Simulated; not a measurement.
# Li4Mn2Si2O8, PBE: a self-consistent calculation at fixed positions

Program: an electronic-structure code (development build), plane waves with its own PAW datasets. The cell is disordered. It was generated, and needn't be a real material.

## Input

Lengths are in Å, energies in eV and positions fractional. Keys for the starting density, mixing and convergence are left out.

```yaml
crystal:
  lattice:
    - [5.346936, -0.677234, -0.326169]
    - [-1.566858, 5.905955, 0.812374]
    - [-0.034451, -1.456718, 6.017792]
  atoms:
    - { symbol: Li, position: [0.094323, 0.688446, 0.3749] }
    - { symbol: Li, position: [0.760611, 0.571916, 0.866044] }
    - { symbol: Li, position: [0.082497, 0.975363, 0.748373] }
    - { symbol: Li, position: [0.66361, 0.332591, 0.468886] }
    - { symbol: Mn, position: [0.297119, 0.688848, 0.954372] }
    - { symbol: Mn, position: [0.95764, 0.0713, 0.348441] }
    - { symbol: Si, position: [0.629449, 0.648248, 0.2482] }
    - { symbol: Si, position: [0.5815, 0.132055, 0.856102] }
    - { symbol: O, position: [0.315321, 0.998825, 0.206801] }
    - { symbol: O, position: [0.762978, 0.922966, 0.982877] }
    - { symbol: O, position: [0.109706, 0.417644, 0.582093] }
    - { symbol: O, position: [0.238692, 0.412904, 0.247575] }
    - { symbol: O, position: [0.849542, 0.381516, 0.129907] }
    - { symbol: O, position: [0.467148, 0.960592, 0.538393] }
    - { symbol: O, position: [0.466892, 0.289782, 0.130732] }
    - { symbol: O, position: [0.363327, 0.33705, 0.705616] }
kpoints:
  mp_grid: { grid: [4, 3, 3], shift: [0.5, 0.5, 0.0] }
magnetization:
  spin_polarized: false
scf:
  occupations: { method: fermi_dirac }
  lower_state_search: "off"
hamiltonian:
  pseudopotentials: { kind: paw }
  xc: pbe
basis:
  ecutwfc: 420
```

## Result

- Free energy: -14408.2232 eV per cell, -900.5139 eV per atom (its zero depends on the PAW datasets)
- Energy extrapolated to zero smearing: -14407.9526 eV per cell
- Valence electrons: 98
- k-points at the start of the run: 18
- Spin: not polarised

Electrons near each atom are the smooth valence density's integral over a sphere (radii in Å: Li 1.40, Mn 1.40, Si 1.40, O 0.95). The spheres may overlap, only waves up to 11 Å⁻¹ are summed, and the values aren't ionic charges.

| Atom | Electrons |
|---|---|
| Li 1 | 3.03 |
| Li 2 | 2.94 |
| Li 3 | 2.72 |
| Li 4 | 2.90 |
| Mn 5 | 13.97 |
| Mn 6 | 13.98 |
| Si 7 | 3.21 |
| Si 8 | 3.21 |
| O 9 | 5.39 |
| O 10 | 5.50 |
| O 11 | 5.39 |
| O 12 | 5.45 |
| O 13 | 5.44 |
| O 14 | 5.44 |
| O 15 | 5.49 |
| O 16 | 5.43 |

Long-wave Fourier components of the smooth valence density, as its integral over the cell times exp(-iG·r), in electrons:

| h k l | d, Å | Re | Im |
|---|---|---|---|
| 0 0 1 | 6.145 | 7.14 | -14.7 |
| 0 1 0 | 5.662 | 3.31 | -7.02 |
| 1 0 0 | 4.980 | -0.32 | -14.4 |
| 1 -1 0 | 4.757 | -2.34 | 11.9 |
| 0 1 -1 | 4.433 | 0.89 | 19.5 |
| 1 0 -1 | 4.024 | -13.3 | 7.99 |
| 0 1 1 | 3.939 | -15.7 | 6.05 |
| 1 -1 1 | 3.808 | -6.16 | -5.42 |
| 1 0 1 | 3.730 | -6.62 | -9.77 |
| 1 -1 -1 | 3.716 | -6.88 | 3.35 |
| 1 1 0 | 3.181 | 8.38 | 5.25 |
| 0 0 2 | 3.072 | 1.96 | 2.47 |
| 1 -2 0 | 3.009 | 12.6 | 11.9 |
| 1 1 -1 | 2.968 | 12.3 | 8.73 |

This state isn't known to be the ground state.
